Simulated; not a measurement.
# SnSrLi2S4Se, revPBE0: a self-consistent calculation at fixed positions

Program: an electronic-structure code (development build), plane waves with its own PAW datasets. The cell is a crystal's, with a point defect. It was generated, and needn't be a real material.

## Input

Lengths are in Å, energies in eV and positions fractional. Keys for the starting density, mixing and convergence are left out.

```yaml
crystal:
  lattice:
    - [-3.557885, 3.648954, 4.301521]
    - [3.70043, -3.540772, 4.33042]
    - [3.41831, 3.401197, -4.210541]
  atoms:
    - { symbol: Sn, position: [0.002667, 0.994307, 0.023966] }
    - { symbol: Sr, position: [0.494547, 0.497741, 0.004491] }
    - { symbol: Li, position: [0.29142, 0.752218, 0.522336] }
    - { symbol: Li, position: [0.759941, 0.235812, 0.489954] }
    - { symbol: S, position: [0.03309, 0.033902, 0.401469] }
    - { symbol: S, position: [0.983892, 0.354844, 0.001065] }
    - { symbol: S, position: [0.650888, 0.654551, 0.586003] }
    - { symbol: S, position: [0.351663, 0.955421, 0.987008] }
    - { symbol: Se, position: [0.105055, 0.67486, 0.708346] }
kpoints:
  mp_grid: { grid: [2, 2, 2], shift: [0, 0, 0] }
magnetization:
  spin_polarized: false
scf:
  occupations: { method: fermi_dirac }
hamiltonian:
  pseudopotentials: { kind: paw }
  xc: revpbe0
basis:
  ecutwfc: 420
```

## Result

The hybrid ran on the mesh above. Its free energy and density were then corrected to a 3×3×4 mesh, by adding the change that a revPBE run showed between the two meshes.

- Free energy: -19088.8574 eV per cell, -2120.9842 eV per atom (its zero depends on the PAW datasets)
- Valence electrons: 70
- k-points at the start of the run: 8
- Spin: not polarised

Electrons near each atom are the smooth valence density's integral over a sphere (radii in Å: Sn 1.40, Sr 1.40, Li 1.40, S 1.32, Se 1.40). The spheres may overlap, only waves up to 11 Å⁻¹ are summed, and the values aren't ionic charges.

| Atom | Electrons |
|---|---|
| Sn 1 | 12.41 |
| Sr 2 | 7.90 |
| Li 3 | 2.94 |
| Li 4 | 2.50 |
| S 5 | 5.43 |
| S 6 | 5.28 |
| S 7 | 5.36 |
| S 8 | 6.23 |
| Se 9 | 16.04 |

Long-wave Fourier components of the smooth valence density, as its integral over the cell times exp(-iG·r), in electrons:

| h k l | d, Å | Re | Im |
|---|---|---|---|
| 0 1 0 | 5.581 | 1.31 | 13.4 |
| 1 0 0 | 5.528 | 18.8 | -9.50 |
| 1 0 -1 | 5.398 | -4.41 | -8.72 |
| 0 1 -1 | 5.387 | 20.6 | 3.30 |
| 1 -1 0 | 5.108 | 3.52 | -4.43 |
| 0 0 1 | 4.907 | 10.9 | 11.6 |
| 1 1 -1 | 4.313 | 17.1 | -2.80 |
| 1 -1 -1 | 3.556 | 5.53 | 13.2 |
| 1 -1 1 | 3.522 | 15.2 | -12.2 |
| 1 1 0 | 3.309 | 18.6 | 1.70 |
| 0 2 -1 | 3.304 | 9.97 | 21.9 |
| 2 0 -1 | 3.287 | 5.88 | 10.0 |
| 1 1 -2 | 3.174 | 8.03 | -15.6 |
| 1 -2 0 | 3.041 | 2.05 | 4.77 |

This state isn't known to be the ground state.
